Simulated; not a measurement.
# La6MoAs2, a composed functional: a self-consistent calculation at fixed positions

Program: an electronic-structure code (development build), plane waves with its own PAW datasets. The cell is a known structure type with other elements put in, then strained and with its atoms displaced. It was generated, and needn't be a real material.

## Input

Lengths are in Å, energies in eV and positions fractional. Keys for the starting density, mixing and convergence are left out.

```yaml
crystal:
  lattice:
    - [4.112318, 7.123709, -0.000955]
    - [-4.093709, 7.112965, 0.005786]
    - [-0.003622, 0.001498, 4.411936]
  atoms:
    - { symbol: La, position: [0.292284, 0.743036, 0.025106] }
    - { symbol: La, position: [0.75457, 0.011329, 0.973002] }
    - { symbol: La, position: [0.999681, 0.234701, 0.052417] }
    - { symbol: Mo, position: [0.028431, 0.95165, 0.480927] }
    - { symbol: La, position: [0.592769, 0.396879, 0.501835] }
    - { symbol: La, position: [0.353505, 0.029989, 0.564315] }
    - { symbol: La, position: [0.024476, 0.580766, 0.531866] }
    - { symbol: As, position: [0.34571, 0.338712, 0.066043] }
    - { symbol: As, position: [0.626443, 0.68949, 0.97237] }
kpoints:
  mp_grid: { grid: [2, 2, 2], shift: [0, 0, 0] }
magnetization:
  spin_polarized: false
scf:
  occupations: { method: gaussian, width: 0.1185 }
hamiltonian:
  pseudopotentials: { kind: paw }
  xc: { exchange: pbe, correlation: pbe, exx: { coeff: 0.334 } }
basis:
  ecutwfc: 420
```

## Result

The hybrid ran on the mesh above. Its free energy and density were then corrected to a 3×3×4 mesh, by adding the change that a PBE run showed between the two meshes.

- Free energy: -52203.7071 eV per cell, -5800.4119 eV per atom (its zero depends on the PAW datasets)
- Valence electrons: 110
- k-points at the start of the run: 8
- Spin: not polarised

Electrons near each atom are the smooth valence density's integral over a sphere (radii in Å: La 1.40, Mo 1.40, As 1.40). The spheres may overlap, only waves up to 11 Å⁻¹ are summed, and the values aren't ionic charges.

| Atom | Electrons |
|---|---|
| La 1 | 8.48 |
| La 2 | 8.30 |
| La 3 | 8.33 |
| Mo 4 | 12.80 |
| La 5 | 8.20 |
| La 6 | 8.26 |
| La 7 | 8.17 |
| As 8 | 14.16 |
| As 9 | 14.20 |

Long-wave Fourier components of the smooth valence density, as its integral over the cell times exp(-iG·r), in electrons:

| h k l | d, Å | Re | Im |
|---|---|---|---|
| 1 1 0 | 7.118 | 7.22 | -0.32 |
| 1 0 0 | 7.118 | -2.35 | -7.06 |
| 0 1 0 | 7.101 | 2.84 | 1.56 |
| 0 0 1 | 4.412 | 13.3 | -2.23 |
| 2 1 0 | 4.113 | 14.9 | 4.36 |
| 1 2 0 | 4.103 | 21.9 | 0.11 |
| 1 -1 0 | 4.103 | 20.2 | 0.19 |
| 1 0 -1 | 3.752 | -11.7 | 4.81 |
| 1 1 1 | 3.751 | -4.99 | -6.63 |
| 0 1 1 | 3.751 | -15.4 | 2.83 |
| 1 1 -1 | 3.749 | -13.4 | 0.22 |
| 1 0 1 | 3.748 | -22.4 | 1.44 |
| 0 1 -1 | 3.745 | -2.69 | -2.22 |
| 2 2 0 | 3.559 | -4.88 | 0.87 |

This state isn't known to be the ground state.
